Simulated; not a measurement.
# Pd2Si2Th, a composed functional: a self-consistent calculation at fixed positions

Program: an electronic-structure code (development build), plane waves with its own PAW datasets. The cell is strained, with displaced atoms. It was generated, and needn't be a real material.

## Input

Lengths are in Å, energies in eV and positions fractional. Keys for the starting density, mixing and convergence are left out.

```yaml
crystal:
  lattice:
    - [0.019591, 4.165771, 0.002741]
    - [4.159427, 0.019591, -0.005323]
    - [2.095815, 2.089434, -4.976759]
  atoms:
    - { symbol: Pd, position: [0.731481, 0.256437, 0.512363] }
    - { symbol: Pd, position: [0.245788, 0.742892, 0.49941] }
    - { symbol: Si, position: [0.366721, 0.376853, 0.26041] }
    - { symbol: Si, position: [0.629515, 0.635878, 0.749235] }
    - { symbol: Th, position: [0.004156, 0.010467, 0.989183] }
kpoints:
  mp_grid: { grid: [3, 3, 3], shift: [0, 0, 0] }
magnetization:
  spin_polarized: false
scf:
  occupations: { method: fermi_dirac }
hamiltonian:
  pseudopotentials: { kind: paw }
  xc:
    exchange: pbe
    correlation: pbe
    exx: { coeff: 0.236, omega: 0.265 }
basis:
  ecutwfc: 420
```

## Result

The hybrid ran on the mesh above. Its free energy and density were then corrected to a 5×5×4 mesh, by adding the change that a PBE run showed between the two meshes.

- Free energy: -28463.6770 eV per cell, -5692.7354 eV per atom (its zero depends on the PAW datasets)
- Valence electrons: 56
- k-points at the start of the run: 14
- Spin: not polarised

Electrons near each atom are the smooth valence density's integral over a sphere (radii in Å: Pd 1.40, Si 1.40, Th 1.40). The spheres may overlap, only waves up to 11 Å⁻¹ are summed, and the values aren't ionic charges.

| Atom | Electrons |
|---|---|
| Pd 1 | 17.75 |
| Pd 2 | 17.75 |
| Si 3 | 3.75 |
| Si 4 | 3.79 |
| Th 5 | 8.46 |

Long-wave Fourier components of the smooth valence density, as its integral over the cell times exp(-iG·r), in electrons:

| h k l | d, Å | Re | Im |
|---|---|---|---|
| 0 0 1 | 4.976 | -22.9 | 1.66 |
| 1 0 0 | 3.844 | 1.95 | -0.27 |
| 0 1 1 | 3.841 | 5.38 | 0.12 |
| 1 0 1 | 3.841 | 3.17 | 0.29 |
| 0 1 0 | 3.834 | 1.96 | -0.27 |
| 1 1 1 | 2.957 | -17.5 | -1.07 |
| 1 -1 0 | 2.929 | -17.3 | -1.34 |
| 0 1 2 | 2.596 | 0.99 | 0.28 |
| 1 0 -1 | 2.596 | 5.31 | -0.02 |
| 1 0 2 | 2.593 | 4.26 | 0.24 |
| 0 1 -1 | 2.590 | 3.53 | -0.36 |
| 1 1 2 | 2.543 | 22.5 | 0.11 |
| 1 1 0 | 2.541 | 22.4 | 1.26 |
| 1 -1 -1 | 2.527 | 22.0 | 2.03 |

This state isn't known to be the ground state.
